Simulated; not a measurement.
# P2Cd3K3, LDA: a self-consistent calculation at fixed positions

Program: an electronic-structure code (development build), plane waves with its own PAW datasets. The cell is a known structure type with other elements put in, at an estimated volume. It was generated, and needn't be a real material.

## Input

Lengths are in Å, energies in eV and positions fractional. Keys for the starting density, mixing and convergence are left out.

```yaml
crystal:
  lattice:
    - [3.029579, 5.24738, 0.0]
    - [-3.029579, 5.24738, 0.0]
    - [0.0, -3.498253, 7.037236]
  atoms:
    - { symbol: P, position: [0.7434, 0.7434, 0.2302] }
    - { symbol: P, position: [0.2566, 0.2566, 0.7698] }
    - { symbol: Cd, position: [0.5, 0.5, 0.0] }
    - { symbol: Cd, position: [0.0, 0.5, 0.0] }
    - { symbol: Cd, position: [0.5, 0.0, 0.0] }
    - { symbol: K, position: [0.5, 0.5, 0.5] }
    - { symbol: K, position: [0.0925, 0.0925, 0.2775] }
    - { symbol: K, position: [0.9075, 0.9075, 0.7225] }
kpoints:
  mp_grid: { grid: [4, 4, 3], shift: [0.5, 0.5, 0.5] }
magnetization:
  spin_polarized: false
scf:
  occupations: { method: fermi_dirac }
  lower_state_search: "off"
hamiltonian:
  pseudopotentials: { kind: paw }
  xc: lda
basis:
  ecutwfc: 420
```

## Result

- Free energy: -30294.7564 eV per cell, -3786.8446 eV per atom (its zero depends on the PAW datasets)
- Energy extrapolated to zero smearing: -30294.6943 eV per cell
- Valence electrons: 97
- k-points at the start of the run: 16
- Spin: not polarised

Electrons near each atom are the smooth valence density's integral over a sphere (radii in Å: P 1.39, Cd 1.40, K 1.40). The spheres may overlap, only waves up to 11 Å⁻¹ are summed, and the values aren't ionic charges.

| Atom | Electrons |
|---|---|
| P 1 | 4.61 |
| P 2 | 4.61 |
| Cd 3 | 19.00 |
| Cd 4 | 19.00 |
| Cd 5 | 19.00 |
| K 6 | 7.81 |
| K 7 | 7.85 |
| K 8 | 7.85 |

Long-wave Fourier components of the smooth valence density, as its integral over the cell times exp(-iG·r), in electrons:

| h k l | d, Å | Re | Im |
|---|---|---|---|
| 0 0 1 | 7.037 | 45.9 | 0.00 |
| 0 1 0 | 5.092 | -12.7 | 0.00 |
| 1 0 0 | 5.092 | -12.7 | 0.00 |
| 1 1 -1 | 5.092 | -12.7 | 0.00 |
| 1 1 0 | 4.699 | -11.3 | 0.00 |
| 0 1 -1 | 4.699 | -11.3 | 0.00 |
| 1 0 -1 | 4.699 | -11.3 | 0.00 |
| 0 1 1 | 3.721 | -12.3 | 0.00 |
| 1 0 1 | 3.721 | -12.3 | 0.00 |
| 1 1 -2 | 3.721 | -12.3 | 0.00 |
| 0 0 2 | 3.519 | 34.4 | 0.00 |
| 1 1 1 | 3.290 | -30.8 | 0.00 |
| 0 1 -2 | 3.290 | -30.9 | 0.00 |
| 1 0 -2 | 3.290 | -30.9 | 0.00 |

This state isn't known to be the ground state.
